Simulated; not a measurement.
# Lu2O6B2, r2SCAN0: a self-consistent calculation at fixed positions

Program: an electronic-structure code (development build), plane waves with its own PAW datasets. The cell matches entry 2300379 of the Crystallography Open Database, at 1.016 times its volume per atom.

## Input

Lengths are in Å, energies in eV and positions fractional. Keys for the starting density, mixing and convergence are left out.

```yaml
crystal:
  lattice:
    - [2.470659, 4.279302, 0.0]
    - [-2.470659, 4.279302, 0.0]
    - [-2.470659, 1.426431, 5.432605]
  atoms:
    - { symbol: Lu, position: [0.0, 0.0, 0.0] }
    - { symbol: Lu, position: [0.5, 0.0, 0.5] }
    - { symbol: O, position: [0.9713, 0.7787, 0.75] }
    - { symbol: O, position: [0.25, 0.2213, 0.75] }
    - { symbol: O, position: [0.5287, 0.5, 0.75] }
    - { symbol: O, position: [0.0287, 0.2213, 0.25] }
    - { symbol: O, position: [0.75, 0.7787, 0.25] }
    - { symbol: O, position: [0.4713, 0.5, 0.25] }
    - { symbol: B, position: [0.25, 0.5, 0.75] }
    - { symbol: B, position: [0.75, 0.5, 0.25] }
kpoints:
  mp_grid: { grid: [3, 3, 2], shift: [0, 0, 0] }
magnetization:
  spin_polarized: false
scf:
  occupations: { method: gaussian, width: 0.0341 }
hamiltonian:
  pseudopotentials: { kind: paw }
  xc: r2scan0
total_charge: -2
basis:
  ecutwfc: 500
```

## Result

The hybrid ran on the mesh above. Its free energy and density were then corrected to a 4×5×4 mesh, by adding the change that an r2SCAN run showed between the two meshes.

- Free energy: -33188.1840 eV per cell, -3318.8184 eV per atom (its zero depends on the PAW datasets)
- Valence electrons: 94
- k-points at the start of the run: 8
- Spin: not polarised

Electrons near each atom are the smooth valence density's integral over a sphere (radii in Å: Lu 1.40, O 0.95, B 1.15). The spheres may overlap, only waves up to 11 Å⁻¹ are summed, and the values aren't ionic charges.

| Atom | Electrons |
|---|---|
| Lu 1 | 23.23 |
| Lu 2 | 23.23 |
| O 3 | 6.00 |
| O 4 | 6.00 |
| O 5 | 6.00 |
| O 6 | 6.00 |
| O 7 | 6.00 |
| O 8 | 6.00 |
| B 9 | 5.46 |
| B 10 | 5.46 |

Long-wave Fourier components of the smooth valence density, as its integral over the cell times exp(-iG·r), in electrons:

| h k l | d, Å | Re | Im |
|---|---|---|---|
| 1 0 -1 | 3.789 | 28.9 | 0.00 |
| 1 1 1 | 3.789 | 28.9 | 0.00 |
| 0 1 0 | 3.789 | 28.9 | 0.00 |
| 0 1 2 | 2.951 | 42.3 | 0.00 |
| 1 0 1 | 2.951 | 42.3 | 0.00 |
| 1 1 -1 | 2.951 | 42.3 | 0.00 |
| 0 0 2 | 2.716 | 5.00 | 0.00 |
| 1 2 1 | 2.471 | 21.8 | 0.00 |
| 1 -1 -1 | 2.471 | 21.8 | 0.00 |
| 2 1 0 | 2.471 | 21.8 | 0.00 |
| 1 2 2 | 2.249 | 16.7 | 0.00 |
| 1 -1 0 | 2.249 | 16.6 | 0.00 |
| 1 -1 -2 | 2.249 | -16.6 | 0.00 |
| 2 1 1 | 2.249 | -16.6 | 0.00 |

This state isn't known to be the ground state.
